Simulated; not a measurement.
# Tl3Lu, RPBE: a self-consistent calculation at fixed positions

Program: an electronic-structure code (development build), plane waves with its own PAW datasets. The cell matches entry 1522815 of the Crystallography Open Database, at 1.049 times its volume per atom.

## Input

Lengths are in Å, energies in eV and positions fractional. Keys for the starting density, mixing and convergence are left out.

```yaml
crystal:
  lattice:
    - [4.712226, 0.0, 0.0]
    - [0.0, 4.712226, 0.0]
    - [0.0, 0.0, 4.712226]
  atoms:
    - { symbol: Tl, position: [0.0, 0.5, 0.5] }
    - { symbol: Tl, position: [0.5, 0.0, 0.5] }
    - { symbol: Tl, position: [0.5, 0.5, 0.0] }
    - { symbol: Lu, position: [0.0, 0.0, 0.0] }
kpoints:
  mp_grid: { grid: [4, 4, 4], shift: [0.0, 0.0, 0.0] }
magnetization:
  spin_polarized: false
scf:
  occupations: { method: tetrahedron }
  lower_state_search: "off"
hamiltonian:
  pseudopotentials: { kind: paw }
  xc: rpbe
basis:
  ecutwfc: 420
```

## Result

- Free energy: -49122.4184 eV per cell, -12280.6046 eV per atom (its zero depends on the PAW datasets)
- Valence electrons: 64
- k-points at the start of the run: 10
- Spin: not polarised

Electrons near each atom are the smooth valence density's integral over a sphere (radii in Å: Tl 1.40, Lu 1.40). The spheres may overlap, only waves up to 11 Å⁻¹ are summed, and the values aren't ionic charges.

| Atom | Electrons |
|---|---|
| Tl 1 | 11.34 |
| Tl 2 | 11.34 |
| Tl 3 | 11.34 |
| Lu 4 | 22.74 |

Long-wave Fourier components of the smooth valence density, as its integral over the cell times exp(-iG·r), in electrons:

| h k l | d, Å | Re | Im |
|---|---|---|---|
| 0 0 1 | 4.712 | 11.1 | 0.00 |
| 0 1 0 | 4.712 | 11.1 | 0.00 |
| 1 0 0 | 4.712 | 11.1 | 0.00 |
| 0 1 1 | 3.332 | 10.4 | 0.00 |
| 0 1 -1 | 3.332 | 10.4 | 0.00 |
| 1 0 1 | 3.332 | 10.4 | 0.00 |
| 1 0 -1 | 3.332 | 10.4 | 0.00 |
| 1 1 0 | 3.332 | 10.4 | 0.00 |
| 1 -1 0 | 3.332 | 10.4 | 0.00 |
| 1 1 1 | 2.721 | 34.5 | 0.00 |
| 1 1 -1 | 2.721 | 34.5 | 0.00 |
| 1 -1 1 | 2.721 | 34.5 | 0.00 |
| 1 -1 -1 | 2.721 | 34.5 | 0.00 |
| 0 0 2 | 2.356 | 29.6 | 0.00 |

This state isn't known to be the ground state.
